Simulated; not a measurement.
# Nb4Pd4, PBE: a self-consistent calculation at fixed positions

Program: an electronic-structure code (development build), plane waves with its own PAW datasets. The cell is disordered. It was generated, and needn't be a real material.

## Input

Lengths are in Å, energies in eV and positions fractional. Keys for the starting density, mixing and convergence are left out.

```yaml
crystal:
  lattice:
    - [4.771519, -0.48938, -0.083329]
    - [0.695895, 5.542644, -1.024271]
    - [0.414271, -0.046687, 5.010292]
  atoms:
    - { symbol: Nb, position: [0.868568, 0.749485, 0.684304] }
    - { symbol: Nb, position: [0.763919, 0.398958, 0.26396] }
    - { symbol: Nb, position: [0.885074, 0.922952, 0.217382] }
    - { symbol: Nb, position: [0.361911, 0.661233, 0.989476] }
    - { symbol: Pd, position: [0.369341, 0.001391, 0.414835] }
    - { symbol: Pd, position: [0.267815, 0.434271, 0.507607] }
    - { symbol: Pd, position: [0.680803, 0.280961, 0.755287] }
    - { symbol: Pd, position: [0.245463, 0.221502, 0.033971] }
kpoints:
  mp_grid: { grid: [4, 3, 4], shift: [0.5, 0.0, 0.5] }
magnetization:
  spin_polarized: false
scf:
  occupations: { method: fermi_dirac }
  lower_state_search: "off"
hamiltonian:
  pseudopotentials: { kind: paw }
  xc: pbe
basis:
  ecutwfc: 420
```

## Result

- Free energy: -46098.1704 eV per cell, -5762.2713 eV per atom (its zero depends on the PAW datasets)
- Energy extrapolated to zero smearing: -46098.0358 eV per cell
- Valence electrons: 124
- k-points at the start of the run: 24
- Spin: not polarised

Electrons near each atom are the smooth valence density's integral over a sphere (radii in Å: Nb 1.40, Pd 1.40). The spheres may overlap, only waves up to 11 Å⁻¹ are summed, and the values aren't ionic charges.

| Atom | Electrons |
|---|---|
| Nb 1 | 11.47 |
| Nb 2 | 11.57 |
| Nb 3 | 11.63 |
| Nb 4 | 11.46 |
| Pd 5 | 17.60 |
| Pd 6 | 17.73 |
| Pd 7 | 17.58 |
| Pd 8 | 17.65 |

Long-wave Fourier components of the smooth valence density, as its integral over the cell times exp(-iG·r), in electrons:

| h k l | d, Å | Re | Im |
|---|---|---|---|
| 0 1 0 | 5.584 | -3.70 | -19.1 |
| 0 0 1 | 4.934 | -5.72 | -5.00 |
| 1 0 0 | 4.784 | -9.19 | -11.2 |
| 0 1 -1 | 4.082 | -0.52 | 9.03 |
| 1 1 0 | 3.703 | -3.96 | 8.57 |
| 1 -1 0 | 3.567 | 6.06 | -10.0 |
| 1 0 1 | 3.564 | -7.61 | -2.32 |
| 0 1 1 | 3.405 | 2.25 | -13.7 |
| 1 0 -1 | 3.318 | 13.5 | 3.81 |
| 1 -1 1 | 3.154 | 11.9 | -0.56 |
| 1 1 -1 | 3.058 | 20.6 | -14.8 |
| 1 1 1 | 2.874 | -3.29 | 0.70 |
| 0 2 0 | 2.792 | -5.66 | 13.6 |
| 1 -1 -1 | 2.684 | 7.04 | 8.43 |

This state isn't known to be the ground state.
